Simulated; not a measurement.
# Cu2Ho2Sn2, r2SCAN: a self-consistent calculation at fixed positions

Program: an electronic-structure code (development build), plane waves with its own PAW datasets. The cell is a known structure type with other elements put in, at an estimated volume. It was generated, and needn't be a real material.

## Input

Lengths are in Å, energies in eV and positions fractional. Keys for the starting density, mixing and convergence are left out.

```yaml
crystal:
  lattice:
    - [2.257803, 3.910624, 0.0]
    - [-2.257803, 3.910624, 0.0]
    - [0.0, 0.0, 7.749342]
  atoms:
    - { symbol: Cu, position: [0.3333, 0.3334, 0.25] }
    - { symbol: Cu, position: [0.6666, 0.6667, 0.75] }
    - { symbol: Ho, position: [0.0, 0.0, 0.0] }
    - { symbol: Ho, position: [0.0, 0.0, 0.5] }
    - { symbol: Sn, position: [0.3333, 0.3334, 0.75] }
    - { symbol: Sn, position: [0.6666, 0.6667, 0.25] }
kpoints:
  mp_grid: { grid: [5, 5, 3], shift: [0.0, 0.0, 0.5] }
magnetization:
  spin_polarized: false
scf:
  occupations: { method: fermi_dirac }
  lower_state_search: standard
hamiltonian:
  pseudopotentials: { kind: paw }
  xc: r2scan
basis:
  ecutwfc: 500
```

## Result

- Free energy: -47999.0764 eV per cell, -7999.8461 eV per atom (its zero depends on the PAW datasets)
- Energy extrapolated to zero smearing: -47998.6780 eV per cell
- Valence electrons: 108
- k-points at the start of the run: 18
- Spin: not polarised

Electrons near each atom are the smooth valence density's integral over a sphere (radii in Å: Cu 1.40, Ho 1.40, Sn 1.40). The spheres may overlap, only waves up to 11 Å⁻¹ are summed, and the values aren't ionic charges.

| Atom | Electrons |
|---|---|
| Cu 1 | 18.55 |
| Cu 2 | 18.55 |
| Ho 3 | 18.85 |
| Ho 4 | 18.85 |
| Sn 5 | 12.49 |
| Sn 6 | 12.49 |

Long-wave Fourier components of the smooth valence density, as its integral over the cell times exp(-iG·r), in electrons:

| h k l | d, Å | Re | Im |
|---|---|---|---|
| 0 1 0 | 3.911 | 5.33 | 0.01 |
| 1 0 0 | 3.911 | 5.33 | -0.01 |
| 1 1 0 | 3.911 | 5.34 | 0.00 |
| 0 0 2 | 3.875 | -20.6 | 0.00 |
| 0 1 1 | 3.491 | -10.9 | 0.00 |
| 0 1 -1 | 3.491 | 10.9 | 0.00 |
| 1 0 1 | 3.491 | -10.9 | 0.00 |
| 1 0 -1 | 3.491 | 10.9 | 0.00 |
| 1 1 1 | 3.491 | 10.9 | 0.00 |
| 1 1 -1 | 3.491 | -10.9 | 0.00 |
| 0 1 2 | 2.752 | 47.0 | -0.01 |
| 0 1 -2 | 2.752 | 47.0 | -0.01 |
| 1 0 2 | 2.752 | 47.0 | 0.01 |
| 1 0 -2 | 2.752 | 47.0 | 0.01 |

This state isn't known to be the ground state.
